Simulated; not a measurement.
# AuZn, a composed functional: a self-consistent calculation at fixed positions

Program: an electronic-structure code (development build), plane waves with its own PAW datasets. The cell matches entry 1510323 of the Crystallography Open Database, at 0.967 times its volume per atom.

## Input

Lengths are in Å, energies in eV and positions fractional. Keys for the starting density, mixing and convergence are left out.

```yaml
crystal:
  lattice:
    - [3.10553168, 0.0, 0.0]
    - [0.0, 3.10553168, 0.0]
    - [0.0, 0.0, 3.10553168]
  atoms:
    - { symbol: Au, position: [0.0, 0.0, 0.0] }
    - { symbol: Zn, position: [0.5, 0.5, 0.5] }
kpoints:
  mp_grid: { grid: [6, 6, 6], shift: [0.5, 0.5, 0.5] }
magnetization:
  spin_polarized: false
scf:
  occupations: { method: fermi_dirac }
  lower_state_search: "off"
hamiltonian:
  pseudopotentials: { kind: paw }
  xc:
    exchange: { pbe: { weight: 1.0, kappa: 1.174, mu: 0.2007 } }
    correlation: pbe
basis:
  ecutwfc: 420
```

## Result

- Free energy: -16440.8107 eV per cell, -8220.4053 eV per atom (its zero depends on the PAW datasets)
- Energy extrapolated to zero smearing: -16440.8052 eV per cell
- Valence electrons: 31
- k-points at the start of the run: 10
- Spin: not polarised

Electrons near each atom are the smooth valence density's integral over a sphere (radii in Å: Au 1.40, Zn 1.40). The spheres may overlap, only waves up to 11 Å⁻¹ are summed, and the values aren't ionic charges.

| Atom | Electrons |
|---|---|
| Au 1 | 17.89 |
| Zn 2 | 11.48 |

Long-wave Fourier components of the smooth valence density, as its integral over the cell times exp(-iG·r), in electrons:

| h k l | d, Å | Re | Im |
|---|---|---|---|
| 0 0 1 | 3.106 | 3.48 | 0.00 |
| 0 1 0 | 3.106 | 3.48 | 0.00 |
| 1 0 0 | 3.106 | 3.48 | 0.00 |
| 0 1 1 | 2.196 | 15.0 | 0.00 |
| 0 1 -1 | 2.196 | 15.0 | 0.00 |
| 1 0 1 | 2.196 | 15.0 | 0.00 |
| 1 0 -1 | 2.196 | 15.0 | 0.00 |
| 1 1 0 | 2.196 | 15.0 | 0.00 |
| 1 -1 0 | 2.196 | 15.0 | 0.00 |
| 1 1 1 | 1.793 | -0.06 | 0.00 |
| 1 1 -1 | 1.793 | -0.06 | 0.00 |
| 1 -1 1 | 1.793 | -0.06 | 0.00 |
| 1 -1 -1 | 1.793 | -0.06 | 0.00 |
| 0 0 2 | 1.553 | 9.20 | 0.00 |

This state isn't known to be the ground state.
